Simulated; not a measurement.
# P4Eu2Mn4, PBE +U: a self-consistent calculation at fixed positions

Program: an electronic-structure code (development build), plane waves with its own PAW datasets. The cell is a known structure type with other elements put in, at an estimated volume. It was generated, and needn't be a real material.

## Input

Lengths are in Å, energies in eV and positions fractional. Keys for the starting density, mixing and convergence are left out.

```yaml
crystal:
  lattice:
    - [0.0, 7.32487507, 0.0]
    - [-2.11451046, 3.66243753, 7.12728531]
    - [2.11451046, 3.66243753, 7.12728531]
  atoms:
    - { symbol: P, position: [0.20335, 0.13005, 0.12995] }
    - { symbol: P, position: [0.70335, 0.63005, 0.62995] }
    - { symbol: P, position: [0.29665, 0.36995, 0.37005] }
    - { symbol: P, position: [0.79665, 0.86995, 0.87005] }
    - { symbol: Eu, position: [0.0, 0.0, 0.0] }
    - { symbol: Eu, position: [0.5, 0.5, 0.5] }
    - { symbol: Mn, position: [0.02335, 0.31005, 0.30995] }
    - { symbol: Mn, position: [0.52335, 0.81005, 0.80995] }
    - { symbol: Mn, position: [0.47665, 0.18995, 0.19005] }
    - { symbol: Mn, position: [0.97665, 0.68995, 0.69005] }
kpoints:
  mp_grid: { grid: [3, 5, 5], shift: [0.0, 0.5, 0.5] }
magnetization:
  spin_polarized: true
scf:
  occupations: { method: fermi_dirac }
hamiltonian:
  pseudopotentials: { kind: paw }
  xc: pbe
  hubbard:
    projectors: atomic
    sites:
      - { species: Eu, l: f, u_eff: 3.82 }
      - { species: Mn, l: d, u_eff: 1.27 }
basis:
  ecutwfc: 420
```

## Result

- Free energy: -36154.7951 eV per cell, -3615.4795 eV per atom (its zero depends on the PAW datasets)
- Energy extrapolated to zero smearing: -36154.7726 eV per cell
- Valence electrons: 114
- k-points at the start of the run: 38 (the crystal's symmetry wasn't imposed)
- Spin: collinear
- Total spin moment of the cell: about -14.0 μB

Electrons near each atom are the smooth valence density's integral over a sphere (radii in Å: P 1.39, Eu 1.40, Mn 1.40). The spheres may overlap, only waves up to 11 Å⁻¹ are summed, and the values aren't ionic charges. The spin moments are the program's own, from other spheres that don't overlap.

| Atom | Electrons | Spin moment, μB |
|---|---|---|
| P 1 | 4.58 | 0.02 |
| P 2 | 4.58 | 0.02 |
| P 3 | 4.58 | 0.03 |
| P 4 | 4.58 | 0.03 |
| Eu 5 | 14.84 | -6.84 |
| Eu 6 | 14.84 | -6.84 |
| Mn 7 | 14.04 | -4.03 |
| Mn 8 | 14.04 | -4.03 |
| Mn 9 | 14.04 | 4.03 |
| Mn 10 | 14.04 | 4.03 |

Long-wave Fourier components of the smooth valence density, as its integral over the cell times exp(-iG·r), in electrons:

| h k l | d, Å | Re | Im |
|---|---|---|---|
| 0 1 1 | 7.127 | -11.4 | -0.03 |
| 1 0 1 | 3.662 | -5.38 | 0.01 |
| 1 1 0 | 3.662 | -5.41 | 0.01 |
| 2 1 1 | 3.662 | -5.38 | -0.01 |
| 0 2 2 | 3.564 | 15.2 | -0.01 |
| 1 -1 0 | 3.257 | 18.8 | 0.01 |
| 1 0 -1 | 3.257 | 18.8 | 0.01 |
| 1 2 1 | 3.257 | 55.1 | 0.00 |
| 1 1 2 | 3.257 | 55.1 | 0.00 |
| 2 0 0 | 3.257 | 55.1 | 0.00 |
| 2 2 2 | 3.257 | 18.8 | -0.01 |
| 1 -2 -1 | 2.554 | 49.4 | -0.01 |
| 1 -1 -2 | 2.554 | 49.4 | -0.01 |
| 1 3 2 | 2.554 | -13.6 | 0.00 |

This state isn't known to be the ground state.
